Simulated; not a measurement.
# VNNa3Br3, a composed functional: a self-consistent calculation at fixed positions

Program: an electronic-structure code (development build), plane waves with its own PAW datasets. The cell is a stack of two films. It was generated, and needn't be a real material.

## Input

Lengths are in Å, energies in eV and positions fractional. Keys for the starting density, mixing and convergence are left out.

```yaml
crystal:
  lattice:
    - [3.695333, -0.00122, 0.000868]
    - [1.848723, -3.202686, 0.000532]
    - [0.004008, -0.000524, 17.074952]
  atoms:
    - { symbol: V, position: [0.990049, 0.218261, 0.085856] }
    - { symbol: "N", position: [0.325026, 0.602172, 0.026594] }
    - { symbol: Na, position: [0.399092, 0.262278, 0.344577] }
    - { symbol: Na, position: [0.715563, 0.498625, 0.625461] }
    - { symbol: Na, position: [0.033868, 0.852494, 0.875109] }
    - { symbol: Br, position: [0.74654, 0.562109, 0.192347] }
    - { symbol: Br, position: [0.013843, 0.922048, 0.475293] }
    - { symbol: Br, position: [0.44217, 0.228856, 0.775084] }
kpoints:
  mp_grid: { grid: [6, 6, 1], shift: [0.5, 0.0, 0.5] }
magnetization:
  spin_polarized: false
scf:
  occupations: { method: fermi_dirac }
  lower_state_search: "off"
hamiltonian:
  pseudopotentials: { kind: paw }
  xc: { exchange: { b88: 0.38, slater: 0.62 }, correlation: lyp }
basis:
  ecutwfc: 420
```

## Result

- Free energy: -15774.5623 eV per cell, -1971.8203 eV per atom (its zero depends on the PAW datasets)
- Energy extrapolated to zero smearing: -15774.4527 eV per cell
- Valence electrons: 66
- k-points at the start of the run: 18
- Spin: not polarised

Electrons near each atom are the smooth valence density's integral over a sphere (radii in Å: V 1.40, N 1.02, Na 1.40, Br 1.40). The spheres may overlap, only waves up to 11 Å⁻¹ are summed, and the values aren't ionic charges.

| Atom | Electrons |
|---|---|
| V 1 | 12.04 |
| N 2 | 4.44 |
| Na 3 | 8.19 |
| Na 4 | 8.15 |
| Na 5 | 8.34 |
| Br 6 | 6.27 |
| Br 7 | 6.02 |
| Br 8 | 6.11 |

Long-wave Fourier components of the smooth valence density, as its integral over the cell times exp(-iG·r), in electrons:

| h k l | d, Å | Re | Im |
|---|---|---|---|
| 0 0 1 | 17.075 | 7.66 | -2.86 |
| 0 0 2 | 8.537 | 2.53 | -4.61 |
| 0 0 3 | 5.692 | -1.18 | -8.88 |
| 0 0 4 | 4.269 | -14.2 | -11.5 |
| 0 0 5 | 3.415 | -3.32 | -8.80 |
| 0 1 0 | 3.202 | -4.16 | -8.20 |
| 1 1 0 | 3.202 | 8.83 | -1.94 |
| 1 0 0 | 3.200 | 6.82 | 0.30 |
| 0 1 1 | 3.147 | -6.05 | 1.91 |
| 0 1 -1 | 3.147 | 11.8 | 0.24 |
| 1 1 1 | 3.147 | 3.19 | 2.39 |
| 1 1 -1 | 3.147 | 9.04 | -7.84 |
| 1 0 1 | 3.145 | 7.63 | -4.18 |
| 1 0 -1 | 3.145 | 14.2 | -5.58 |

This state isn't known to be the ground state.
